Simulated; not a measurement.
# BaHSnGa, PBE: a self-consistent calculation at fixed positions

Program: an electronic-structure code (development build), plane waves with its own PAW datasets. The cell is disordered. It was generated, and needn't be a real material.

## Input

Lengths are in Å, energies in eV and positions fractional. Keys for the starting density, mixing and convergence are left out.

```yaml
crystal:
  lattice:
    - [3.938159, -1.063071, 0.21908]
    - [0.580868, 5.004059, 0.349334]
    - [0.472622, 0.007278, 4.935614]
  atoms:
    - { symbol: Ba, position: [0.765084, 0.209056, 0.40857] }
    - { symbol: H, position: [0.880432, 0.587948, 0.735042] }
    - { symbol: Sn, position: [0.137176, 0.926086, 0.896925] }
    - { symbol: Ga, position: [0.394463, 0.456095, 0.932711] }
kpoints:
  mp_grid: { grid: [5, 4, 4], shift: [0.5, 0.5, 0.0] }
magnetization:
  spin_polarized: false
scf:
  occupations: { method: fermi_dirac }
  lower_state_search: "off"
hamiltonian:
  pseudopotentials: { kind: paw }
  xc: pbe
basis:
  ecutwfc: 420
```

## Result

- Free energy: -15772.4703 eV per cell, -3943.1176 eV per atom (its zero depends on the PAW datasets)
- Energy extrapolated to zero smearing: -15772.4364 eV per cell
- Valence electrons: 38
- k-points at the start of the run: 40
- Spin: not polarised

Electrons near each atom are the smooth valence density's integral over a sphere (radii in Å: Ba 1.40, H 0.66, Sn 1.40, Ga 1.40). The spheres may overlap, only waves up to 11 Å⁻¹ are summed, and the values aren't ionic charges.

| Atom | Electrons |
|---|---|
| Ba 1 | 7.45 |
| H 2 | 0.59 |
| Sn 3 | 12.30 |
| Ga 4 | 11.93 |

Long-wave Fourier components of the smooth valence density, as its integral over the cell times exp(-iG·r), in electrons:

| h k l | d, Å | Re | Im |
|---|---|---|---|
| 0 1 0 | 4.970 | 0.22 | -3.76 |
| 0 0 1 | 4.879 | 13.6 | 8.71 |
| 1 0 0 | 3.992 | -0.53 | -8.32 |
| 0 1 1 | 3.679 | -7.22 | 4.56 |
| 1 -1 0 | 3.383 | 6.98 | -4.35 |
| 1 0 1 | 3.362 | 5.56 | -13.6 |
| 0 1 -1 | 3.314 | 0.92 | 4.16 |
| 1 1 0 | 2.898 | 15.1 | 4.50 |
| 1 0 -1 | 2.874 | -9.61 | -12.8 |
| 1 -1 1 | 2.867 | 15.9 | 2.11 |
| 1 1 1 | 2.710 | 7.20 | 7.75 |
| 1 -1 -1 | 2.701 | 6.72 | -8.96 |
| 0 2 0 | 2.485 | 9.14 | 8.00 |
| 0 0 2 | 2.440 | 7.36 | 14.0 |

This state isn't known to be the ground state.
